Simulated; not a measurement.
# PrCeCo2AlC, a composed functional: a self-consistent calculation at fixed positions

Program: an electronic-structure code (development build), plane waves with its own PAW datasets. The cell is a crystal's, with a point defect. It was generated, and needn't be a real material.

## Input

Lengths are in Å, energies in eV and positions fractional. Keys for the starting density, mixing and convergence are left out.

```yaml
crystal:
  lattice:
    - [-2.070313, 3.113611, 4.52455]
    - [4.218614, 0.005824, 0.032383]
    - [2.078939, 3.090488, -4.504535]
  atoms:
    - { symbol: Pr, position: [0.191502, 0.724658, 0.773307] }
    - { symbol: Ce, position: [0.799106, 0.337745, 0.227762] }
    - { symbol: Co, position: [0.27864, 0.021367, 0.27506] }
    - { symbol: Co, position: [0.726593, 0.98986, 0.703938] }
    - { symbol: Al, position: [0.493923, 0.536727, 0.492422] }
    - { symbol: C, position: [0.98411, 0.951531, 0.979066] }
kpoints:
  mp_grid: { grid: [4, 5, 4], shift: [0.0, 0.5, 0.5] }
magnetization:
  spin_polarized: false
scf:
  occupations: { method: fermi_dirac, width: 0.1467 }
  lower_state_search: standard
hamiltonian:
  pseudopotentials: { kind: paw }
  xc: { exchange: r2scan, correlation: pbe }
basis:
  ecutwfc: 500
```

## Result

- Free energy: -24589.9715 eV per cell, -4098.3286 eV per atom (its zero depends on the PAW datasets)
- Energy extrapolated to zero smearing: -24589.4484 eV per cell
- Valence electrons: 66
- k-points at the start of the run: 40
- Spin: not polarised

Electrons near each atom are the smooth valence density's integral over a sphere (radii in Å: Pr 1.40, Ce 1.40, Co 1.39, Al 1.40, C 1.06). The spheres may overlap, only waves up to 11 Å⁻¹ are summed, and the values aren't ionic charges.

| Atom | Electrons |
|---|---|
| Pr 1 | 10.35 |
| Ce 2 | 9.28 |
| Co 3 | 16.97 |
| Co 4 | 17.38 |
| Al 5 | 2.23 |
| C 6 | 4.04 |

Long-wave Fourier components of the smooth valence density, as its integral over the cell times exp(-iG·r), in electrons:

| h k l | d, Å | Re | Im |
|---|---|---|---|
| 1 0 0 | 5.134 | 2.48 | -0.47 |
| 0 0 1 | 5.104 | -2.74 | 0.94 |
| 1 0 -1 | 4.530 | 20.0 | -3.54 |
| 0 1 0 | 3.847 | 25.2 | 2.10 |
| 1 -1 -1 | 3.802 | 27.5 | -1.92 |
| 0 1 1 | 3.493 | -17.2 | 2.94 |
| 1 -1 0 | 3.484 | -10.3 | -3.09 |
| 1 0 1 | 3.102 | -10.4 | -0.06 |
| 1 1 0 | 2.788 | 2.96 | 0.63 |
| 0 1 -1 | 2.774 | 7.20 | -0.41 |
| 2 -1 -1 | 2.750 | 9.74 | 2.01 |
| 1 -1 -2 | 2.744 | 1.38 | 2.30 |
| 2 0 -1 | 2.722 | -6.85 | 0.70 |
| 1 0 -2 | 2.709 | -9.75 | 1.33 |

This state isn't known to be the ground state.
